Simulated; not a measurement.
# Ca2O8P2Ni2, r2SCAN: a self-consistent calculation at fixed positions

Program: an electronic-structure code (development build), plane waves with its own PAW datasets. The cell is a known structure type with other elements put in, at an estimated volume. It was generated, and needn't be a real material.

## Input

Lengths are in Å, energies in eV and positions fractional. Keys for the starting density, mixing and convergence are left out.

```yaml
crystal:
  lattice:
    - [2.83031636, 4.29312142, 0.0]
    - [2.83031636, -4.29312142, 0.0]
    - [0.0, 0.0, -6.47000355]
  atoms:
    - { symbol: Ca, position: [0.675, 0.325, 0.75] }
    - { symbol: Ca, position: [0.325, 0.675, 0.25] }
    - { symbol: O, position: [0.246, 0.754, 0.956] }
    - { symbol: O, position: [0.754, 0.246, 0.456] }
    - { symbol: O, position: [0.754, 0.246, 0.044] }
    - { symbol: O, position: [0.246, 0.754, 0.544] }
    - { symbol: P, position: [0.3504, 0.6496, 0.75] }
    - { symbol: P, position: [0.6496, 0.3504, 0.25] }
    - { symbol: O, position: [0.693, 0.761, 0.75] }
    - { symbol: O, position: [0.307, 0.239, 0.25] }
    - { symbol: O, position: [0.761, 0.693, 0.25] }
    - { symbol: O, position: [0.239, 0.307, 0.75] }
    - { symbol: Ni, position: [0.0, 0.0, 0.0] }
    - { symbol: Ni, position: [0.0, 0.0, 0.5] }
kpoints:
  mp_grid: { grid: [4, 4, 3], shift: [0.5, 0.5, 0.5] }
magnetization:
  spin_polarized: false
scf:
  occupations: { method: gaussian, width: 0.0176 }
  lower_state_search: "off"
hamiltonian:
  pseudopotentials: { kind: paw }
  xc: r2scan
basis:
  ecutwfc: 500
```

## Result

- Free energy: -21407.0561 eV per cell, -1529.0754 eV per atom (its zero depends on the PAW datasets)
- Energy extrapolated to zero smearing: -21407.0536 eV per cell
- Valence electrons: 114
- k-points at the start of the run: 12
- Spin: not polarised

Electrons near each atom are the smooth valence density's integral over a sphere (radii in Å: Ca 1.40, O 0.95, P 1.39, Ni 1.38). The spheres may overlap, only waves up to 11 Å⁻¹ are summed, and the values aren't ionic charges.

| Atom | Electrons |
|---|---|
| Ca 1 | 9.04 |
| Ca 2 | 9.04 |
| O 3 | 5.90 |
| O 4 | 5.90 |
| O 5 | 5.90 |
| O 6 | 5.90 |
| P 7 | 8.36 |
| P 8 | 8.36 |
| O 9 | 5.84 |
| O 10 | 5.84 |
| O 11 | 5.84 |
| O 12 | 5.84 |
| Ni 13 | 17.36 |
| Ni 14 | 17.36 |

Long-wave Fourier components of the smooth valence density, as its integral over the cell times exp(-iG·r), in electrons:

| h k l | d, Å | Re | Im |
|---|---|---|---|
| 0 1 0 | 4.726 | 18.9 | 0.00 |
| 1 0 0 | 4.726 | 18.9 | 0.00 |
| 1 -1 0 | 4.293 | 19.1 | 0.00 |
| 0 1 1 | 3.816 | 2.09 | 0.00 |
| 0 1 -1 | 3.816 | -2.09 | 0.00 |
| 1 0 1 | 3.816 | -2.09 | 0.00 |
| 1 0 -1 | 3.816 | 2.09 | 0.00 |
| 1 -1 1 | 3.577 | -1.47 | 0.00 |
| 1 -1 -1 | 3.577 | 1.47 | 0.00 |
| 0 0 2 | 3.235 | 10.2 | 0.00 |
| 1 1 0 | 2.830 | 40.8 | 0.00 |
| 0 1 2 | 2.670 | 34.5 | 0.00 |
| 0 1 -2 | 2.670 | 34.5 | 0.00 |
| 1 0 2 | 2.670 | 34.5 | 0.00 |

This state isn't known to be the ground state.
